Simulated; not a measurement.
# Te2Pt2HoZn, r2SCAN: a self-consistent calculation at fixed positions

Program: an electronic-structure code (development build), plane waves with its own PAW datasets. The cell is a stack of two films. It was generated, and needn't be a real material.

## Input

Lengths are in Å, energies in eV and positions fractional. Keys for the starting density, mixing and convergence are left out.

```yaml
crystal:
  lattice:
    - [4.308127, -0.098505, 0.049061]
    - [-2.06822, -3.937313, 0.037458]
    - [0.090004, -0.13131, 8.282655]
  atoms:
    - { symbol: Te, position: [0.583171, 0.35538, 0.575085] }
    - { symbol: Te, position: [0.923475, 0.997736, 0.313688] }
    - { symbol: Pt, position: [0.593742, 0.356795, 0.061759] }
    - { symbol: Pt, position: [0.239663, 0.663824, 0.200056] }
    - { symbol: Ho, position: [0.104909, 0.434047, 0.874629], spin: 4.0 }
    - { symbol: Zn, position: [0.795331, 0.762915, 0.710247] }
kpoints:
  mp_grid: { grid: [5, 5, 2], shift: [0.0, 0.5, 0.0] }
magnetization:
  spin_polarized: true
scf:
  occupations: { method: fermi_dirac }
hamiltonian:
  pseudopotentials: { kind: paw }
  xc: r2scan
basis:
  ecutwfc: 500
```

## Result

- Free energy: -53719.9187 eV per cell, -8953.3198 eV per atom (its zero depends on the PAW datasets)
- Energy extrapolated to zero smearing: -53719.8691 eV per cell
- Valence electrons: 101
- k-points at the start of the run: 26
- Spin: collinear
- Total spin moment of the cell: about 4.0 μB

Electrons near each atom are the smooth valence density's integral over a sphere (radii in Å: Te 1.40, Pt 1.40, Ho 1.40, Zn 1.40). The spheres may overlap, only waves up to 11 Å⁻¹ are summed, and the values aren't ionic charges. The spin moments are the program's own, from other spheres that don't overlap.

| Atom | Electrons | Spin moment, μB |
|---|---|---|
| Te 1 | 14.50 | 0.00 |
| Te 2 | 14.03 | 0.00 |
| Pt 3 | 17.04 | 0.02 |
| Pt 4 | 17.03 | 0.01 |
| Ho 5 | 18.92 | 3.91 |
| Zn 6 | 11.96 | 0.00 |

Long-wave Fourier components of the smooth valence density, as its integral over the cell times exp(-iG·r), in electrons:

| h k l | d, Å | Re | Im |
|---|---|---|---|
| 0 0 1 | 8.278 | 12.8 | -4.37 |
| 0 0 2 | 4.139 | -11.0 | -7.31 |
| 0 1 0 | 3.982 | -24.6 | -4.75 |
| 1 0 0 | 3.858 | 4.97 | 4.71 |
| 1 -1 0 | 3.719 | 2.88 | -1.55 |
| 0 1 1 | 3.632 | -11.4 | -17.7 |
| 0 1 -1 | 3.546 | -23.1 | 7.96 |
| 1 0 1 | 3.543 | -6.34 | -11.6 |
| 1 0 -1 | 3.453 | 12.0 | -13.5 |
| 1 -1 1 | 3.397 | -11.8 | 13.0 |
| 1 -1 -1 | 3.387 | -16.7 | 1.58 |
| 0 1 2 | 2.915 | -7.63 | -18.2 |
| 1 0 2 | 2.871 | -8.68 | 32.3 |
| 0 1 -2 | 2.827 | -13.1 | -30.4 |

This state isn't known to be the ground state. An open f shell has many self-consistent states, and a run often ends in a higher one.
